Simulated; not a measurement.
# Yb2Ge4Fe4, PBE: a self-consistent calculation at fixed positions

Program: an electronic-structure code (development build), plane waves with its own PAW datasets. The cell is a known structure type with other elements put in, at an estimated volume. It was generated, and needn't be a real material.

## Input

Lengths are in Å, energies in eV and positions fractional. Keys for the starting density, mixing and convergence are left out.

```yaml
crystal:
  lattice:
    - [0.0, 7.14297997, 0.0]
    - [-2.06200328, 3.57148999, 6.96232565]
    - [2.06200328, 3.57148999, 6.96232565]
  atoms:
    - { symbol: Yb, position: [0.0, 0.0, 0.0] }
    - { symbol: Yb, position: [0.5, 0.5, 0.5] }
    - { symbol: Ge, position: [0.46258, 0.87082, 0.87072] }
    - { symbol: Ge, position: [0.96258, 0.37082, 0.37072] }
    - { symbol: Ge, position: [0.03742, 0.62918, 0.62928] }
    - { symbol: Ge, position: [0.53742, 0.12918, 0.12928] }
    - { symbol: Fe, position: [0.14935, 0.18405, 0.18395] }
    - { symbol: Fe, position: [0.64935, 0.68405, 0.68395] }
    - { symbol: Fe, position: [0.35065, 0.31595, 0.31605] }
    - { symbol: Fe, position: [0.85065, 0.81595, 0.81605] }
kpoints:
  mp_grid: { grid: [3, 5, 5], shift: [0.0, 0.5, 0.5] }
magnetization:
  spin_polarized: true
scf:
  occupations: { method: fermi_dirac }
hamiltonian:
  pseudopotentials: { kind: paw }
  xc: pbe
basis:
  ecutwfc: 420
```

## Result

- Free energy: -62692.4632 eV per cell, -6269.2463 eV per atom (its zero depends on the PAW datasets)
- Energy extrapolated to zero smearing: -62692.2401 eV per cell
- Valence electrons: 168
- k-points at the start of the run: 38
- Spin: collinear
- Total spin moment of the cell: about 9.0 μB

Electrons near each atom are the smooth valence density's integral over a sphere (radii in Å: Yb 1.40, Ge 1.40, Fe 1.40). The spheres may overlap, only waves up to 11 Å⁻¹ are summed, and the values aren't ionic charges. The spin moments are the program's own, from other spheres that don't overlap.

| Atom | Electrons | Spin moment, μB |
|---|---|---|
| Yb 1 | 22.00 | -0.12 |
| Yb 2 | 22.00 | -0.12 |
| Ge 3 | 13.11 | -0.10 |
| Ge 4 | 13.11 | -0.10 |
| Ge 5 | 13.11 | -0.10 |
| Ge 6 | 13.11 | -0.10 |
| Fe 7 | 15.43 | 2.48 |
| Fe 8 | 15.43 | 2.48 |
| Fe 9 | 15.43 | 2.48 |
| Fe 10 | 15.43 | 2.48 |

Long-wave Fourier components of the smooth valence density, as its integral over the cell times exp(-iG·r), in electrons:

| h k l | d, Å | Re | Im |
|---|---|---|---|
| 0 1 1 | 6.962 | 0.95 | 0.00 |
| 1 0 1 | 3.571 | -10.1 | 0.00 |
| 1 1 0 | 3.571 | -10.1 | 0.00 |
| 2 1 1 | 3.571 | -10.1 | 0.00 |
| 0 2 2 | 3.481 | -10.5 | 0.00 |
| 1 1 2 | 3.178 | 55.2 | 0.00 |
| 1 2 1 | 3.178 | 55.2 | 0.00 |
| 1 0 -1 | 3.178 | 46.2 | 0.00 |
| 1 -1 0 | 3.178 | 46.2 | 0.00 |
| 2 2 2 | 3.178 | 46.2 | 0.00 |
| 2 0 0 | 3.178 | 55.2 | 0.00 |
| 1 2 3 | 2.493 | 79.5 | 0.00 |
| 1 3 2 | 2.493 | 79.5 | 0.00 |
| 1 -2 -1 | 2.493 | 16.4 | 0.00 |

This state isn't known to be the ground state.
